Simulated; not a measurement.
# Sb2Na2Ti2O, a composed functional: a self-consistent calculation at fixed positions

Program: an electronic-structure code (development build), plane waves with its own PAW datasets. The cell is strained, with displaced atoms. It was generated, and needn't be a real material.

## Input

Lengths are in Å, energies in eV and positions fractional. Keys for the starting density, mixing and convergence are left out.

```yaml
crystal:
  lattice:
    - [0.02392, 4.331801, -0.075008]
    - [4.228119, 0.02392, -0.012288]
    - [2.150517, 2.327402, -8.33233]
  atoms:
    - { symbol: Sb, position: [0.093157, 0.055974, 0.765542] }
    - { symbol: Sb, position: [0.937191, 0.874245, 0.219214] }
    - { symbol: Na, position: [0.353371, 0.297265, 0.373875] }
    - { symbol: Na, position: [0.6543, 0.693459, 0.639436] }
    - { symbol: Ti, position: [0.473889, 0.016281, 0.015171] }
    - { symbol: Ti, position: [0.006609, 0.492488, 0.004736] }
    - { symbol: O, position: [0.491129, 0.461962, 0.997115] }
kpoints:
  mp_grid: { grid: [4, 5, 2], shift: [0.5, 0.5, 0.0] }
magnetization:
  spin_polarized: false
scf:
  occupations: { method: gaussian, width: 0.1578 }
  lower_state_search: "off"
hamiltonian:
  pseudopotentials: { kind: paw }
  xc: { exchange: rpbe, correlation: lyp }
basis:
  ecutwfc: 420
```

## Result

- Free energy: -21542.3746 eV per cell, -3077.4821 eV per atom (its zero depends on the PAW datasets)
- Energy extrapolated to zero smearing: -21542.3517 eV per cell
- Valence electrons: 78
- k-points at the start of the run: 20
- Spin: not polarised

Electrons near each atom are the smooth valence density's integral over a sphere (radii in Å: Sb 1.40, Na 1.40, Ti 1.40, O 0.95). The spheres may overlap, only waves up to 11 Å⁻¹ are summed, and the values aren't ionic charges.

| Atom | Electrons |
|---|---|
| Sb 1 | 13.29 |
| Sb 2 | 13.43 |
| Na 3 | 8.24 |
| Na 4 | 8.26 |
| Ti 5 | 11.30 |
| Ti 6 | 10.98 |
| O 7 | 5.73 |

Long-wave Fourier components of the smooth valence density, as its integral over the cell times exp(-iG·r), in electrons:

| h k l | d, Å | Re | Im |
|---|---|---|---|
| 0 0 1 | 8.285 | 20.5 | -0.58 |
| 1 0 1 | 4.226 | 5.18 | -2.12 |
| 1 0 0 | 4.153 | 5.97 | -3.84 |
| 0 0 2 | 4.142 | 0.04 | -3.99 |
| 0 1 1 | 4.102 | 1.79 | 0.72 |
| 0 1 0 | 4.091 | 8.55 | 1.39 |
| 1 0 2 | 3.467 | -7.04 | -2.42 |
| 0 1 2 | 3.366 | -3.54 | -8.24 |
| 1 0 -1 | 3.350 | 2.79 | -1.13 |
| 0 1 -1 | 3.348 | 0.15 | -2.15 |
| 1 1 1 | 3.042 | 19.5 | 4.24 |
| 1 -1 0 | 3.008 | 19.8 | -8.36 |
| 1 1 2 | 2.882 | -23.5 | 2.69 |
| 1 -1 1 | 2.846 | -19.6 | -0.38 |

This state isn't known to be the ground state.
